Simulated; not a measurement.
# Ag2K2F8, r2SCAN: a self-consistent calculation at fixed positions

Program: an electronic-structure code (development build), plane waves with its own PAW datasets. The cell is strained, with displaced atoms. It was generated, and needn't be a real material.

## Input

Lengths are in Å, energies in eV and positions fractional. Keys for the starting density, mixing and convergence are left out.

```yaml
crystal:
  lattice:
    - [0.032877, 5.558644, -0.060662]
    - [5.794981, 0.032877, 0.109814]
    - [2.805439, 2.855691, -5.743512]
  atoms:
    - { symbol: Ag, position: [0.488868, 0.993328, 0.012095] }
    - { symbol: Ag, position: [0.987063, 0.497899, 0.988904] }
    - { symbol: K, position: [0.251206, 0.240543, 0.499271] }
    - { symbol: K, position: [0.751602, 0.770269, 0.493826] }
    - { symbol: F, position: [0.763937, 0.275486, 0.771698] }
    - { symbol: F, position: [0.253299, 0.453517, 0.774745] }
    - { symbol: F, position: [0.457038, 0.952082, 0.780844] }
    - { symbol: F, position: [0.945029, 0.800361, 0.781819] }
    - { symbol: F, position: [0.707687, 0.561338, 0.242009] }
    - { symbol: F, position: [0.229284, 0.744102, 0.230922] }
    - { symbol: F, position: [0.064955, 0.248327, 0.228664] }
    - { symbol: F, position: [0.552551, 0.02714, 0.219064] }
kpoints:
  mp_grid: { grid: [4, 4, 3], shift: [0.5, 0.0, 0.0] }
magnetization:
  spin_polarized: false
scf:
  occupations: { method: fermi_dirac, width: 0.0174 }
  lower_state_search: "off"
hamiltonian:
  pseudopotentials: { kind: paw }
  xc: r2scan
basis:
  ecutwfc: 500
```

## Result

- Free energy: -24768.5473 eV per cell, -2064.0456 eV per atom (its zero depends on the PAW datasets)
- Energy extrapolated to zero smearing: -24768.5473 eV per cell
- Valence electrons: 112
- k-points at the start of the run: 24
- Spin: not polarised

Electrons near each atom are the smooth valence density's integral over a sphere (radii in Å: Ag 1.40, K 1.40, F 0.96). The spheres may overlap, only waves up to 11 Å⁻¹ are summed, and the values aren't ionic charges.

| Atom | Electrons |
|---|---|
| Ag 1 | 19.84 |
| Ag 2 | 19.03 |
| K 3 | 7.87 |
| K 4 | 7.87 |
| F 5 | 6.74 |
| F 6 | 6.84 |
| F 7 | 6.80 |
| F 8 | 6.73 |
| F 9 | 6.71 |
| F 10 | 6.84 |
| F 11 | 6.70 |
| F 12 | 6.88 |

Long-wave Fourier components of the smooth valence density, as the integral over the cell of the density times exp(-iG·r), in electrons:

| h k l | d, Å | Re | Im |
|---|---|---|---|
| 0 0 1 | 5.764 | 26.0 | -0.59 |
| 0 1 0 | 5.256 | 2.51 | 1.55 |
| 0 1 1 | 5.098 | 2.04 | -0.70 |
| 1 0 1 | 5.049 | -1.39 | 3.30 |
| 1 0 0 | 4.964 | -0.75 | 0.05 |
| 1 1 1 | 4.035 | -32.6 | -0.82 |
| 1 -1 0 | 3.986 | -29.2 | 0.75 |
| 1 -1 1 | 3.344 | -39.3 | -1.92 |
| 1 1 0 | 3.322 | -40.5 | -2.84 |
| 1 1 2 | 3.289 | -37.2 | -1.10 |
| 0 1 -1 | 3.259 | -1.46 | 1.81 |
| 1 -1 -1 | 3.216 | -39.1 | -0.15 |
| 1 0 2 | 3.193 | -0.79 | 4.65 |
| 0 1 2 | 3.147 | -0.73 | -4.92 |

This state isn't known to be the ground state.
